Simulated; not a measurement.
# Se2LuTl, r2SCAN: a self-consistent calculation at fixed positions

Program: an electronic-structure code (development build), plane waves with its own PAW datasets. The cell is a slab in vacuum. It was generated, and needn't be a real material.

## Input

Lengths are in Å, energies in eV and positions fractional. Keys for the starting density, mixing and convergence are left out.

```yaml
crystal:
  lattice:
    - [4.035978, 0.0, 0.0]
    - [-2.01411, 7.784737, 0.0]
    - [0.0, 0.0, 11.979035]
  atoms:
    - { symbol: Se, position: [0.597042, 0.665203, 0.256071] }
    - { symbol: Se, position: [0.000593, 0.27546, 0.105488] }
    - { symbol: Lu, position: [0.500495, 0.500276, 0.044074] }
    - { symbol: Tl, position: [0.310556, 0.975617, 0.146532] }
kpoints:
  mp_grid: { grid: [5, 3, 1], shift: [0.5, 0.0, 0.0] }
magnetization:
  spin_polarized: false
scf:
  occupations: { method: fermi_dirac, width: 0.1272 }
  lower_state_search: "off"
hamiltonian:
  pseudopotentials: { kind: paw }
  xc: r2scan
basis:
  ecutwfc: 500
```

## Result

- Free energy: -37159.4846 eV per cell, -9289.8712 eV per atom (its zero depends on the PAW datasets)
- Energy extrapolated to zero smearing: -37159.4117 eV per cell
- Valence electrons: 70
- k-points at the start of the run: 8
- Spin: not polarised

Electrons near each atom are the smooth valence density's integral over a sphere (radii in Å: Se 1.40, Lu 1.40, Tl 1.40). The spheres may overlap, only waves up to 11 Å⁻¹ are summed, and the values aren't ionic charges.

| Atom | Electrons |
|---|---|
| Se 1 | 14.79 |
| Se 2 | 15.09 |
| Lu 3 | 22.80 |
| Tl 4 | 11.15 |

Long-wave Fourier components of the smooth valence density, as its integral over the cell times exp(-iG·r), in electrons:

| h k l | d, Å | Re | Im |
|---|---|---|---|
| 0 0 1 | 11.979 | 42.3 | -41.8 |
| 0 1 0 | 7.785 | -21.8 | -0.12 |
| 0 1 1 | 6.527 | -11.2 | -4.45 |
| 0 1 -1 | 6.527 | -21.6 | -17.5 |
| 0 0 2 | 5.989 | 4.96 | -35.1 |
| 0 1 2 | 4.747 | -26.1 | -12.2 |
| 0 1 -2 | 4.747 | -1.42 | -18.9 |
| 0 0 3 | 3.993 | 1.19 | -17.0 |
| 1 0 0 | 3.907 | -20.2 | -0.85 |
| 1 -1 0 | 3.906 | 24.5 | 10.3 |
| 0 2 0 | 3.892 | 9.53 | -4.34 |
| 1 0 1 | 3.715 | -9.14 | 5.23 |
| 1 0 -1 | 3.715 | -10.8 | -15.2 |
| 1 -1 1 | 3.714 | 20.7 | -6.78 |

This state isn't known to be the ground state.
